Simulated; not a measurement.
# Au4K2, PBE: a self-consistent calculation at fixed positions

Program: an electronic-structure code (development build), plane waves with its own PAW datasets. The cell is a known structure type with other elements put in, at an estimated volume, with no exact symmetry. It was generated, and needn't be a real material.

## Input

Lengths are in Å, energies in eV and positions fractional. Keys for the starting density, mixing and convergence are left out.

```yaml
crystal:
  lattice:
    - [0.02153278, 4.71101862, 0.00418751]
    - [3.69617821, -2.33505071, 3.99551383]
    - [3.73587191, 2.36885144, -4.01228693]
  atoms:
    - { symbol: Au, position: [0.267753, 0.303893, 0.075122] }
    - { symbol: Au, position: [0.364972, 0.852522, 0.690916] }
    - { symbol: Au, position: [0.676351, 0.067521, 0.243923] }
    - { symbol: Au, position: [0.638232, 0.728033, 0.962784] }
    - { symbol: K, position: [0.912142, 0.694406, 0.336111] }
    - { symbol: K, position: [0.012936, 0.311166, 0.696429] }
kpoints:
  mp_grid: { grid: [5, 4, 4], shift: [0.0, 0.5, 0.5] }
magnetization:
  spin_polarized: false
scf:
  occupations: { method: fermi_dirac, width: 0.0634 }
  lower_state_search: "off"
hamiltonian:
  pseudopotentials: { kind: paw }
  xc: pbe
basis:
  ecutwfc: 420
```

## Result

- Free energy: -55671.9625 eV per cell, -9278.6604 eV per atom (its zero depends on the PAW datasets)
- Energy extrapolated to zero smearing: -55671.9490 eV per cell
- Valence electrons: 94
- k-points at the start of the run: 40
- Spin: not polarised

Electrons near each atom are the smooth valence density's integral over a sphere (radii in Å: Au 1.40, K 1.40). The spheres may overlap, only waves up to 11 Å⁻¹ are summed, and the values aren't ionic charges.

| Atom | Electrons |
|---|---|
| Au 1 | 18.00 |
| Au 2 | 17.82 |
| Au 3 | 18.13 |
| Au 4 | 18.13 |
| K 5 | 7.95 |
| K 6 | 7.92 |

Long-wave Fourier components of the smooth valence density, as its integral over the cell times exp(-iG·r), in electrons:

| h k l | d, Å | Re | Im |
|---|---|---|---|
| 0 0 1 | 5.461 | 19.0 | -4.08 |
| 0 1 0 | 5.436 | 11.7 | 7.21 |
| 1 0 0 | 4.064 | -15.3 | 1.51 |
| 1 -1 1 | 4.058 | 26.0 | 2.82 |
| 0 1 -1 | 4.006 | 8.57 | -0.12 |
| 1 0 1 | 3.995 | 5.13 | -1.76 |
| 1 -1 0 | 3.962 | 0.04 | 20.9 |
| 0 1 1 | 3.716 | -21.7 | -7.14 |
| 1 -1 2 | 2.830 | 39.5 | 3.14 |
| 1 1 0 | 2.828 | -21.4 | -4.51 |
| 1 0 -1 | 2.823 | -22.4 | 2.66 |
| 1 -2 1 | 2.812 | 8.62 | 5.30 |
| 1 0 2 | 2.754 | -21.9 | 0.20 |
| 1 1 1 | 2.750 | 17.1 | 6.87 |

This state isn't known to be the ground state.
